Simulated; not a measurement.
# AsP5Ho2H6, r2SCAN: a self-consistent calculation at fixed positions

Program: an electronic-structure code (development build), plane waves with its own PAW datasets. The cell is a crystal's, with a point defect. It was generated, and needn't be a real material.

## Input

Lengths are in Å, energies in eV and positions fractional. Keys for the starting density, mixing and convergence are left out.

```yaml
crystal:
  lattice:
    - [7.302958, 0.019049, -0.045255]
    - [-3.634982, 6.15551, 0.118442]
    - [-0.025661, 0.062734, 4.162926]
  atoms:
    - { symbol: As, position: [0.409318, 0.329629, 0.229912] }
    - { symbol: P, position: [0.087415, 0.397006, 0.767371] }
    - { symbol: P, position: [0.686082, 0.080944, 0.207961] }
    - { symbol: P, position: [0.58303, 0.678259, 0.747055] }
    - { symbol: P, position: [0.905738, 0.619408, 0.268795] }
    - { symbol: P, position: [0.323244, 0.939877, 0.719089] }
    - { symbol: Ho, position: [0.326894, 0.663508, 0.288974] }
    - { symbol: Ho, position: [0.690341, 0.334069, 0.782639] }
    - { symbol: H, position: [0.276996, 0.129874, 0.241354] }
    - { symbol: H, position: [0.136729, 0.299622, 0.731068] }
    - { symbol: H, position: [0.874957, 0.142322, 0.224059] }
    - { symbol: H, position: [0.728485, 0.869706, 0.725656] }
    - { symbol: H, position: [0.866399, 0.731307, 0.24684] }
    - { symbol: H, position: [0.12542, 0.838071, 0.799269] }
kpoints:
  mp_grid: { grid: [3, 3, 4], shift: [0.5, 0.5, 0.5] }
magnetization:
  spin_polarized: false
scf:
  occupations: { method: fermi_dirac, width: 0.0716 }
  lower_state_search: standard
hamiltonian:
  pseudopotentials: { kind: paw }
  xc: r2scan
basis:
  ecutwfc: 500
```

## Result

- Free energy: -31398.8541 eV per cell, -2242.7753 eV per atom (its zero depends on the PAW datasets)
- Energy extrapolated to zero smearing: -31398.6847 eV per cell
- Valence electrons: 88
- k-points at the start of the run: 18
- Spin: not polarised

Electrons near each atom are the smooth valence density's integral over a sphere (radii in Å: As 1.40, P 1.39, Ho 1.40, H 0.66). The spheres may overlap, only waves up to 11 Å⁻¹ are summed, and the values aren't ionic charges.

| Atom | Electrons |
|---|---|
| As 1 | 14.48 |
| P 2 | 5.17 |
| P 3 | 4.93 |
| P 4 | 4.83 |
| P 5 | 5.05 |
| P 6 | 4.74 |
| Ho 7 | 19.12 |
| Ho 8 | 19.17 |
| H 9 | 0.95 |
| H 10 | 1.22 |
| H 11 | 0.92 |
| H 12 | 0.90 |
| H 13 | 1.18 |
| H 14 | 0.85 |

Long-wave Fourier components of the smooth valence density, as its integral over the cell times exp(-iG·r), in electrons:

| h k l | d, Å | Re | Im |
|---|---|---|---|
| 1 0 0 | 6.298 | -24.7 | -4.19 |
| 1 -1 0 | 6.267 | -12.6 | -3.21 |
| 0 1 0 | 6.163 | -24.1 | -8.45 |
| 0 0 1 | 4.161 | 1.18 | -8.75 |
| 2 -1 0 | 3.651 | 15.2 | -4.09 |
| 1 1 0 | 3.589 | 23.1 | 7.69 |
| 1 -2 0 | 3.572 | 22.6 | 5.77 |
| 1 -1 -1 | 3.510 | -13.8 | 4.27 |
| 0 1 1 | 3.499 | 13.5 | -3.81 |
| 1 0 1 | 3.480 | -26.3 | 14.4 |
| 1 0 -1 | 3.464 | 25.4 | -2.55 |
| 1 -1 1 | 3.425 | 15.3 | -14.9 |
| 0 1 -1 | 3.401 | -13.3 | -11.8 |
| 2 0 0 | 3.149 | -15.2 | 9.95 |

This state isn't known to be the ground state.
